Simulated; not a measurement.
# F6TiRb2K, PBE +U: a self-consistent calculation at fixed positions

Program: an electronic-structure code (development build), plane waves with its own PAW datasets. The cell is strained, with displaced atoms. It was generated, and needn't be a real material.

## Input

Lengths are in Å, energies in eV and positions fractional. Keys for the starting density, mixing and convergence are left out.

```yaml
crystal:
  lattice:
    - [-0.106135, 4.363658, 4.335205]
    - [4.337381, -0.053428, 4.282499]
    - [4.350111, 4.323682, -0.066158]
  atoms:
    - { symbol: F, position: [0.784422, 0.206979, 0.233335] }
    - { symbol: F, position: [0.221457, 0.771169, 0.220094] }
    - { symbol: F, position: [0.200457, 0.783109, 0.789599] }
    - { symbol: F, position: [0.770055, 0.233642, 0.764289] }
    - { symbol: F, position: [0.237886, 0.231716, 0.774678] }
    - { symbol: F, position: [0.781038, 0.765826, 0.233459] }
    - { symbol: Ti, position: [0.013519, 0.006343, 0.97153], spin: 1.0 }
    - { symbol: Rb, position: [0.263592, 0.237949, 0.249992] }
    - { symbol: Rb, position: [0.760682, 0.74934, 0.750209] }
    - { symbol: K, position: [0.501494, 0.501531, 0.500619] }
kpoints:
  mp_grid: { grid: [4, 4, 4], shift: [0.0, 0.0, 0.0] }
magnetization:
  spin_polarized: true
scf:
  occupations: { method: tetrahedron }
  lower_state_search: "off"
hamiltonian:
  pseudopotentials: { kind: paw }
  xc: pbe
  hubbard:
    projectors: all-electron-ortho-atomic
    sites: [{ species: Ti, l: d, u_eff: 1.37 }]
basis:
  ecutwfc: 420
```

## Result

- Free energy: -15434.6741 eV per cell, -1543.4674 eV per atom (its zero depends on the PAW datasets)
- Valence electrons: 81
- k-points at the start of the run: 36
- Spin: collinear
- Total spin moment of the cell: about 1.0 μB

Electrons near each atom are the smooth valence density's integral over a sphere (radii in Å: F 0.96, Ti 1.40, Rb 1.40, K 1.40). The spheres may overlap, only waves up to 11 Å⁻¹ are summed, and the values aren't ionic charges. The spin moments are the program's own, from other spheres that don't overlap.

| Atom | Electrons | Spin moment, μB |
|---|---|---|
| F 1 | 6.72 | -0.01 |
| F 2 | 6.73 | 0.01 |
| F 3 | 6.78 | -0.01 |
| F 4 | 6.74 | 0.01 |
| F 5 | 6.74 | 0.01 |
| F 6 | 6.72 | 0.01 |
| Ti 7 | 11.86 | 0.63 |
| Rb 8 | 7.45 | 0.00 |
| Rb 9 | 7.45 | 0.00 |
| K 10 | 8.04 | 0.00 |

Eigenvalues of the Hubbard occupation matrices (spin up; spin down):

- Ti 7 3d: 0.11 0.12 0.18 0.21 0.99; 0.08 0.10 0.11 0.17 0.20

Long-wave Fourier components of the smooth valence density, as the integral over the cell of the density times exp(-iG·r), in electrons:

| h k l | d, Å | Re | Im |
|---|---|---|---|
| 1 0 0 | 5.121 | 9.52 | -0.54 |
| 0 0 1 | 5.060 | 8.12 | 1.47 |
| 0 1 0 | 5.040 | 8.97 | -0.22 |
| 1 1 1 | 4.959 | 7.79 | 0.66 |
| 0 1 1 | 4.395 | 17.6 | 1.36 |
| 1 0 1 | 4.370 | 16.8 | -0.66 |
| 1 1 0 | 4.341 | 16.6 | 0.99 |
| 1 -1 0 | 3.132 | 12.0 | -2.73 |
| 1 0 -1 | 3.131 | 11.5 | -3.74 |
| 0 1 -1 | 3.085 | 10.4 | 0.22 |
| 2 1 1 | 3.074 | 10.8 | -0.20 |
| 1 1 2 | 3.066 | 10.9 | -0.40 |
| 1 2 1 | 3.047 | 11.0 | 0.84 |
| 1 -1 -1 | 2.681 | -1.22 | -2.25 |

This state isn't known to be the ground state.
